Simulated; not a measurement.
# ThN, a composed functional: a self-consistent calculation at fixed positions

Program: an electronic-structure code (development build), plane waves with its own PAW datasets. The cell is a known structure type with other elements put in, then strained and with its atoms displaced. It was generated, and needn't be a real material.

## Input

Lengths are in Å, energies in eV and positions fractional. Keys for the starting density, mixing and convergence are left out.

```yaml
crystal:
  lattice:
    - [0.035118, 2.54642, 2.585615]
    - [2.660311, 0.019375, 2.601358]
    - [2.696182, 2.598033, -0.016496]
  atoms:
    - { symbol: Th, position: [0.013891, 0.966345, 0.004708] }
    - { symbol: "N", position: [0.482876, 0.478862, 0.557116] }
kpoints:
  mp_grid: { grid: [6, 6, 6], shift: [0.5, 0.0, 0.0] }
magnetization:
  spin_polarized: false
scf:
  occupations: { method: fermi_dirac }
  lower_state_search: "off"
hamiltonian:
  pseudopotentials: { kind: paw }
  xc: { exchange: r2scan, correlation: pbe }
basis:
  ecutwfc: 500
```

## Result

- Free energy: -13630.7192 eV per cell, -6815.3596 eV per atom (its zero depends on the PAW datasets)
- Energy extrapolated to zero smearing: -13630.7022 eV per cell
- Valence electrons: 17
- k-points at the start of the run: 108
- Spin: not polarised

Electrons near each atom are the smooth valence density's integral over a sphere (radii in Å: Th 1.40, N 1.02). The spheres may overlap, only waves up to 11 Å⁻¹ are summed, and the values aren't ionic charges.

| Atom | Electrons |
|---|---|
| Th 1 | 8.62 |
| N 2 | 4.88 |

Long-wave Fourier components of the smooth valence density, as its integral over the cell times exp(-iG·r), in electrons:

| h k l | d, Å | Re | Im |
|---|---|---|---|
| 0 0 1 | 3.051 | 0.62 | 1.14 |
| 1 1 1 | 3.025 | 0.36 | 0.79 |
| 0 1 0 | 2.996 | 0.25 | 0.34 |
| 1 0 0 | 2.971 | 0.27 | -0.70 |
| 0 1 1 | 2.660 | 5.95 | -0.19 |
| 1 1 0 | 2.602 | 5.70 | 1.08 |
| 1 0 1 | 2.562 | 5.52 | -1.06 |
| 1 1 2 | 1.871 | 2.24 | -0.79 |
| 1 0 -1 | 1.860 | 2.20 | 0.77 |
| 1 2 1 | 1.860 | 2.36 | 0.21 |
| 0 1 -1 | 1.837 | 2.05 | 0.95 |
| 1 -1 0 | 1.821 | 2.16 | -0.19 |
| 2 1 1 | 1.814 | 2.16 | -0.02 |
| 0 1 2 | 1.609 | -0.96 | 0.68 |

This state isn't known to be the ground state.
